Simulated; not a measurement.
# RbHgF3, a composed functional: a self-consistent calculation at fixed positions

Program: an electronic-structure code (development build), plane waves with its own PAW datasets. The cell is strained, with displaced atoms. It was generated, and needn't be a real material.

## Input

Lengths are in Å, energies in eV and positions fractional. Keys for the starting density, mixing and convergence are left out.

```yaml
crystal:
  lattice:
    - [4.399396, 0.004418, 0.034914]
    - [0.004418, 4.386541, -0.018286]
    - [0.034914, -0.018286, 4.500297]
  atoms:
    - { symbol: Rb, position: [0.976335, 0.983582, 0.022609] }
    - { symbol: Hg, position: [0.466566, 0.513154, 0.52142] }
    - { symbol: F, position: [0.980175, 0.539553, 0.411325] }
    - { symbol: F, position: [0.42945, 0.038904, 0.518539] }
    - { symbol: F, position: [0.532457, 0.492596, 0.995439] }
kpoints:
  mp_grid: { grid: [3, 3, 3], shift: [0, 0, 0] }
magnetization:
  spin_polarized: false
scf:
  occupations: { method: fermi_dirac, width: 0.0952 }
hamiltonian:
  pseudopotentials: { kind: paw }
  xc: { exchange: pbesol, correlation: pbesol, exx: { coeff: 0.236 } }
basis:
  ecutwfc: 420
```

## Result

The hybrid ran on the mesh above. Its free energy and density were then corrected to a 4×4×4 mesh, by adding the change that a PBEsol run showed between the two meshes.

- Free energy: -19348.1001 eV per cell, -3869.6200 eV per atom (its zero depends on the PAW datasets)
- Valence electrons: 50
- k-points at the start of the run: 14
- Spin: not polarised

Electrons near each atom are the smooth valence density's integral over a sphere (radii in Å: Rb 1.40, Hg 1.40, F 0.96). The spheres may overlap, only waves up to 11 Å⁻¹ are summed, and the values aren't ionic charges.

| Atom | Electrons |
|---|---|
| Rb 1 | 7.46 |
| Hg 2 | 18.53 |
| F 3 | 6.71 |
| F 4 | 6.73 |
| F 5 | 6.71 |

Long-wave Fourier components of the smooth valence density, as the integral over the cell of the density times exp(-iG·r), in electrons:

| h k l | d, Å | Re | Im |
|---|---|---|---|
| 0 0 1 | 4.500 | -15.0 | -1.22 |
| 1 0 0 | 4.399 | -15.0 | -3.02 |
| 0 1 0 | 4.386 | -16.0 | 1.65 |
| 1 0 1 | 3.171 | 12.8 | 0.23 |
| 0 1 -1 | 3.154 | 9.90 | -1.75 |
| 0 1 1 | 3.128 | 11.4 | 0.33 |
| 1 0 -1 | 3.121 | 10.5 | 12.3 |
| 1 1 0 | 3.109 | 11.4 | 1.40 |
| 1 -1 0 | 3.103 | 12.5 | -3.13 |
| 1 -1 1 | 2.575 | 4.67 | 3.61 |
| 1 1 1 | 2.564 | 6.93 | 2.33 |
| 1 1 -1 | 2.552 | 6.11 | -4.07 |
| 1 -1 -1 | 2.534 | 6.52 | -2.56 |
| 0 0 2 | 2.250 | 22.3 | 0.04 |

This state isn't known to be the ground state.
